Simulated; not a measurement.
# Se2Li2O8, r2SCAN: a self-consistent calculation at fixed positions

Program: an electronic-structure code (development build), plane waves with its own PAW datasets. The cell is a known structure type with other elements put in, then strained and with its atoms displaced. It was generated, and needn't be a real material.

## Input

Lengths are in Å, energies in eV and positions fractional. Keys for the starting density, mixing and convergence are left out.

```yaml
crystal:
  lattice:
    - [0.025178, 3.998289, 0.006232]
    - [6.400659, -1.958415, -0.053169]
    - [2.133492, 0.002906, -6.642521]
  atoms:
    - { symbol: Se, position: [0.19568, 0.381896, 0.214102] }
    - { symbol: Se, position: [0.78916, 0.609884, 0.807613] }
    - { symbol: Li, position: [0.09554, 0.205673, 0.763645] }
    - { symbol: Li, position: [0.924786, 0.797892, 0.232104] }
    - { symbol: O, position: [0.253828, 0.53021, 0.857784] }
    - { symbol: O, position: [0.731953, 0.478573, 0.152357] }
    - { symbol: O, position: [0.340418, 0.709084, 0.19817] }
    - { symbol: O, position: [0.650789, 0.27636, 0.793297] }
    - { symbol: O, position: [0.059878, 0.126063, 0.135032] }
    - { symbol: O, position: [0.911318, 0.860724, 0.875162] }
    - { symbol: O, position: [0.134324, 0.271318, 0.49774] }
    - { symbol: O, position: [0.872778, 0.719689, 0.517308] }
kpoints:
  mp_grid: { grid: [5, 3, 3], shift: [0.5, 0.0, 0.0] }
magnetization:
  spin_polarized: false
scf:
  occupations: { method: fermi_dirac }
  lower_state_search: "off"
hamiltonian:
  pseudopotentials: { kind: paw }
  xc: r2scan
basis:
  ecutwfc: 500
```

## Result

- Free energy: -15895.8680 eV per cell, -1324.6557 eV per atom (its zero depends on the PAW datasets)
- Energy extrapolated to zero smearing: -15895.6786 eV per cell
- Valence electrons: 86
- k-points at the start of the run: 23
- Spin: not polarised

Electrons near each atom are the smooth valence density's integral over a sphere (radii in Å: Se 1.40, Li 1.40, O 0.95). The spheres may overlap, only waves up to 11 Å⁻¹ are summed, and the values aren't ionic charges.

| Atom | Electrons |
|---|---|
| Se 1 | 15.26 |
| Se 2 | 15.33 |
| Li 3 | 3.52 |
| Li 4 | 3.35 |
| O 5 | 5.52 |
| O 6 | 5.51 |
| O 7 | 5.37 |
| O 8 | 5.33 |
| O 9 | 5.47 |
| O 10 | 5.53 |
| O 11 | 5.48 |
| O 12 | 5.43 |

Long-wave Fourier components of the smooth valence density, as its integral over the cell times exp(-iG·r), in electrons:

| h k l | d, Å | Re | Im |
|---|---|---|---|
| 0 0 1 | 6.626 | 15.2 | -0.38 |
| 0 1 0 | 6.090 | -27.2 | -0.10 |
| 0 1 1 | 5.406 | -16.2 | 2.12 |
| 0 1 -1 | 3.914 | 3.59 | 1.75 |
| 1 0 0 | 3.813 | 19.8 | 0.51 |
| 1 -1 0 | 3.784 | 20.3 | 0.32 |
| 1 0 1 | 3.450 | -22.6 | 0.53 |
| 1 -1 -1 | 3.438 | -18.3 | -0.34 |
| 0 1 2 | 3.390 | 5.61 | 0.08 |
| 0 0 2 | 3.313 | -23.5 | 1.33 |
| 1 0 -1 | 3.177 | 20.7 | 2.94 |
| 0 2 1 | 3.169 | 25.9 | -2.01 |
| 1 -1 1 | 3.152 | 18.9 | -0.55 |
| 0 2 0 | 3.045 | -9.16 | -1.53 |

This state isn't known to be the ground state.
